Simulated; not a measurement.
# SNH3, a composed functional: a self-consistent calculation at fixed positions

Program: an electronic-structure code (development build), plane waves with its own PAW datasets. The system is an isolated atom, molecule or cluster in a periodic box.

## Input

Lengths are in Å, energies in eV and positions fractional. Keys for the starting density, mixing and convergence are left out.

```yaml
crystal:
  lattice:
    - [12.662077, 0.0, 0.0]
    - [0.0, 12.41322, 0.0]
    - [0.0, 0.0, 13.034123]
  atoms:
    - { symbol: S, position: [0.494955144, 0.427460089, 0.467720563] }
    - { symbol: "N", position: [0.495219563, 0.560614718, 0.5181328] }
    - { symbol: H, position: [0.58094111, 0.432386841, 0.407097271] }
    - { symbol: H, position: [0.41905889, 0.572539911, 0.537880577] }
    - { symbol: H, position: [0.532937402, 0.548521755, 0.592902729] }
kpoints:
  mp_grid: { grid: [1, 1, 1], shift: [0, 0, 0] }
magnetization:
  spin_polarized: false
scf:
  occupations: { method: gaussian, width: 0.0141 }
hamiltonian:
  pseudopotentials: { kind: paw }
  xc:
    exchange: pbe
    correlation: pbe
    exx: [{ coeff: 0.256, omega: 0.693 }, { coeff: 0.043 }]
basis:
  ecutwfc: 420
```

## Result

- Free energy: -1333.8155 eV per cell, -266.7631 eV per atom (its zero depends on the PAW datasets)
- Valence electrons: 14
- k-points at the start of the run: 1
- Spin: not polarised

Electrons near each atom are the smooth valence density's integral over a sphere (radii in Å: S 1.32, N 1.02, H 0.66). The spheres may overlap, only waves up to 11 Å⁻¹ are summed, and the values aren't ionic charges.

| Atom | Electrons |
|---|---|
| S 1 | 5.68 |
| N 2 | 5.24 |
| H 3 | 0.77 |
| H 4 | 0.98 |
| H 5 | 0.84 |

Long-wave Fourier components of the smooth valence density, as its integral over the cell times exp(-iG·r), in electrons:

| h k l | d, Å | Re | Im |
|---|---|---|---|
| 0 0 1 | 13.034 | -13.1 | -0.47 |
| 1 0 0 | 12.662 | -13.3 | -0.13 |
| 0 1 0 | 12.413 | -12.3 | -0.41 |
| 1 0 1 | 9.082 | 12.6 | 0.57 |
| 1 0 -1 | 9.082 | 12.2 | -0.21 |
| 0 1 1 | 8.989 | 10.4 | 0.65 |
| 0 1 -1 | 8.989 | 12.5 | -0.07 |
| 1 1 0 | 8.864 | 11.9 | 0.44 |
| 1 -1 0 | 8.864 | 11.4 | -0.23 |
| 1 1 1 | 7.330 | -10.3 | -0.72 |
| 1 1 -1 | 7.330 | -12.0 | -0.05 |
| 1 -1 1 | 7.330 | -11.8 | -0.19 |
| 1 -1 -1 | 7.330 | -9.53 | 0.34 |
| 0 0 2 | 6.517 | 10.7 | 0.66 |

This state isn't known to be the ground state.
